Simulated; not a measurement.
# O, a composed functional: a self-consistent calculation at fixed positions

Program: an electronic-structure code (development build), plane waves with its own PAW datasets. The system is an isolated atom, molecule or cluster in a periodic box.

## Input

Lengths are in Å, energies in eV and positions fractional. Keys for the starting density, mixing and convergence are left out.

```yaml
crystal:
  lattice:
    - [10.393831, 0.0, 0.0]
    - [0.0, 9.697285, 0.0]
    - [0.0, 0.0, 10.177367]
  atoms:
    - { symbol: O, position: [0.5, 0.5, 0.5], spin: 2.0 }
kpoints:
  mp_grid: { grid: [1, 1, 1], shift: [0.0, 0.0, 0.0] }
magnetization:
  spin_polarized: true
scf:
  occupations: { method: gaussian, width: 0.0524 }
hamiltonian:
  pseudopotentials: { kind: paw }
  xc: { exchange: rpw86, correlation: vwn5 }
basis:
  ecutwfc: 420
```

## Result

- Free energy: -575.8732 eV per cell, -575.8732 eV per atom (its zero depends on the PAW datasets)
- Energy extrapolated to zero smearing: -575.8732 eV per cell
- Valence electrons: 6
- k-points at the start of the run: 1 (the crystal's symmetry wasn't imposed)
- Spin: collinear
- Total spin moment of the cell: about 2.0 μB

Electrons near each atom are the smooth valence density's integral over a sphere (radii in Å: O 0.95). The spheres may overlap, only waves up to 11 Å⁻¹ are summed, and the values aren't ionic charges. The spin moments are the program's own, from other spheres that don't overlap.

| Atom | Electrons | Spin moment, μB |
|---|---|---|
| O 1 | 5.02 | 2.00 |

Long-wave Fourier components of the smooth valence density, as its integral over the cell times exp(-iG·r), in electrons:

| h k l | d, Å | Re | Im |
|---|---|---|---|
| 1 0 0 | 10.394 | -5.82 | 0.00 |
| 0 0 1 | 10.177 | -5.81 | 0.00 |
| 0 1 0 | 9.697 | -5.76 | 0.00 |
| 1 0 1 | 7.272 | 5.62 | 0.00 |
| 1 0 -1 | 7.272 | 5.65 | 0.00 |
| 1 1 0 | 7.090 | 5.61 | 0.00 |
| 1 -1 0 | 7.090 | 5.56 | 0.00 |
| 0 1 1 | 7.021 | 5.61 | 0.00 |
| 0 1 -1 | 7.021 | 5.55 | 0.00 |
| 1 1 1 | 5.818 | -5.46 | 0.00 |
| 1 1 -1 | 5.818 | -5.43 | 0.00 |
| 1 -1 1 | 5.818 | -5.35 | 0.00 |
| 1 -1 -1 | 5.818 | -5.43 | 0.00 |
| 2 0 0 | 5.197 | 5.32 | 0.00 |

This state isn't known to be the ground state.
